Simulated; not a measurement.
# P2Ir2Ba, a composed functional: a self-consistent calculation at fixed positions

Program: an electronic-structure code (development build), plane waves with its own PAW datasets. The cell is strained, with displaced atoms. It was generated, and needn't be a real material.

## Input

Lengths are in Å, energies in eV and positions fractional. Keys for the starting density, mixing and convergence are left out.

```yaml
crystal:
  lattice:
    - [-0.022773, 3.922647, 0.030673]
    - [3.792972, -0.022773, 0.005707]
    - [1.876008, 1.901075, -6.218409]
  atoms:
    - { symbol: P, position: [0.355571, 0.378836, 0.252223] }
    - { symbol: P, position: [0.665402, 0.677527, 0.683785] }
    - { symbol: Ir, position: [0.703765, 0.256788, 0.507085] }
    - { symbol: Ir, position: [0.276408, 0.722459, 0.504352] }
    - { symbol: Ba, position: [0.027795, 0.964349, 0.004201] }
kpoints:
  mp_grid: { grid: [3, 3, 2], shift: [0, 0, 0] }
magnetization:
  spin_polarized: false
scf:
  occupations: { method: fermi_dirac }
hamiltonian:
  pseudopotentials: { kind: paw }
  xc: { preset: r2scan0, exx: 0.362 }
basis:
  ecutwfc: 500
```

## Result

The hybrid ran on the mesh above. Its free energy and density were then corrected to a 5×5×3 mesh, by adding the change that an r2SCAN run showed between the two meshes.

- Free energy: -31372.2981 eV per cell, -6274.4596 eV per atom (its zero depends on the PAW datasets)
- Valence electrons: 54
- k-points at the start of the run: 10
- Spin: not polarised

Electrons near each atom are the smooth valence density's integral over a sphere (radii in Å: P 1.39, Ir 1.40, Ba 1.40). The spheres may overlap, only waves up to 11 Å⁻¹ are summed, and the values aren't ionic charges.

| Atom | Electrons |
|---|---|
| P 1 | 4.83 |
| P 2 | 5.80 |
| Ir 3 | 16.63 |
| Ir 4 | 16.58 |
| Ba 5 | 7.43 |

Long-wave Fourier components of the smooth valence density, as its integral over the cell times exp(-iG·r), in electrons:

| h k l | d, Å | Re | Im |
|---|---|---|---|
| 0 0 1 | 6.236 | -23.9 | 0.55 |
| 1 0 0 | 3.758 | -3.63 | -1.00 |
| 1 0 1 | 3.725 | 6.36 | -1.31 |
| 0 1 0 | 3.632 | -0.93 | 1.37 |
| 0 1 1 | 3.626 | 3.93 | 0.92 |
| 0 0 2 | 3.118 | 20.9 | -3.12 |
| 1 0 -1 | 2.876 | 10.4 | -0.77 |
| 1 0 2 | 2.831 | 1.32 | 0.22 |
| 0 1 -1 | 2.806 | 7.16 | -0.07 |
| 0 1 2 | 2.798 | 3.00 | 1.10 |
| 1 -1 0 | 2.743 | -11.7 | -0.69 |
| 1 1 1 | 2.711 | -12.3 | -1.70 |
| 1 -1 -1 | 2.519 | 17.0 | -0.32 |
| 1 -1 1 | 2.503 | 17.1 | -1.64 |

This state isn't known to be the ground state.
